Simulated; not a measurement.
# Na4Sn2S10, a composed functional: a self-consistent calculation at fixed positions

Program: an electronic-structure code (development build), plane waves with its own PAW datasets. The cell is a known structure type with other elements put in, at an estimated volume. It was generated, and needn't be a real material.

## Input

Lengths are in Å, energies in eV and positions fractional. Keys for the starting density, mixing and convergence are left out.

```yaml
crystal:
  lattice:
    - [7.541098, 0.0, 0.0]
    - [0.0, 11.009827, 0.0]
    - [0.0, 0.0, 3.726861]
  atoms:
    - { symbol: Na, position: [0.46231, 0.17255, 0.5] }
    - { symbol: Na, position: [0.53769, 0.82745, 0.5] }
    - { symbol: Na, position: [0.96231, 0.32745, 0.5] }
    - { symbol: Na, position: [0.03769, 0.67255, 0.5] }
    - { symbol: Sn, position: [0.0, 0.0, 0.0] }
    - { symbol: Sn, position: [0.5, 0.5, 0.0] }
    - { symbol: S, position: [0.827, 0.09066, 0.5] }
    - { symbol: S, position: [0.173, 0.90934, 0.5] }
    - { symbol: S, position: [0.327, 0.40934, 0.5] }
    - { symbol: S, position: [0.673, 0.59066, 0.5] }
    - { symbol: S, position: [0.1701, 0.19536, 0.0] }
    - { symbol: S, position: [0.8299, 0.80464, 0.0] }
    - { symbol: S, position: [0.6701, 0.30464, 0.0] }
    - { symbol: S, position: [0.3299, 0.69536, 0.0] }
    - { symbol: S, position: [0.5, 0.0, 0.0] }
    - { symbol: S, position: [0.0, 0.5, 0.0] }
kpoints:
  mp_grid: { grid: [3, 2, 5], shift: [0.0, 0.0, 0.5] }
magnetization:
  spin_polarized: false
scf:
  occupations: { method: gaussian, width: 0.1603 }
  lower_state_search: "off"
hamiltonian:
  pseudopotentials: { kind: paw }
  xc:
    exchange: { pbe: { weight: 1.0, kappa: 0.496, mu: 0.2413 } }
    correlation: pbe
basis:
  ecutwfc: 420
```

## Result

- Free energy: -27025.8451 eV per cell, -1689.1153 eV per atom (its zero depends on the PAW datasets)
- Energy extrapolated to zero smearing: -27025.7051 eV per cell
- Valence electrons: 124
- k-points at the start of the run: 12
- Spin: not polarised

Electrons near each atom are the smooth valence density's integral over a sphere (radii in Å: Na 1.40, Sn 1.40, S 1.32). The spheres may overlap, only waves up to 11 Å⁻¹ are summed, and the values aren't ionic charges.

| Atom | Electrons |
|---|---|
| Na 1 | 8.42 |
| Na 2 | 8.42 |
| Na 3 | 8.42 |
| Na 4 | 8.42 |
| Sn 5 | 12.44 |
| Sn 6 | 12.44 |
| S 7 | 5.25 |
| S 8 | 5.25 |
| S 9 | 5.25 |
| S 10 | 5.25 |
| S 11 | 5.14 |
| S 12 | 5.14 |
| S 13 | 5.14 |
| S 14 | 5.14 |
| S 15 | 4.99 |
| S 16 | 4.99 |

Long-wave Fourier components of the smooth valence density, as its integral over the cell times exp(-iG·r), in electrons:

| h k l | d, Å | Re | Im |
|---|---|---|---|
| 1 1 0 | 6.222 | 10.0 | 0.00 |
| 1 -1 0 | 6.222 | 10.0 | 0.00 |
| 0 2 0 | 5.505 | 7.57 | 0.00 |
| 1 2 0 | 4.446 | -1.99 | 0.00 |
| 1 -2 0 | 4.446 | 1.99 | 0.00 |
| 2 0 0 | 3.771 | 36.4 | 0.00 |
| 0 0 1 | 3.727 | -3.10 | 0.00 |
| 2 1 0 | 3.567 | 6.64 | 0.00 |
| 2 -1 0 | 3.567 | -6.64 | 0.00 |
| 1 3 0 | 3.300 | 32.3 | 0.00 |
| 1 -3 0 | 3.300 | 32.3 | 0.00 |
| 1 1 1 | 3.197 | 21.1 | 0.00 |
| 1 1 -1 | 3.197 | 21.1 | 0.00 |
| 1 -1 1 | 3.197 | 21.1 | 0.00 |

This state isn't known to be the ground state.
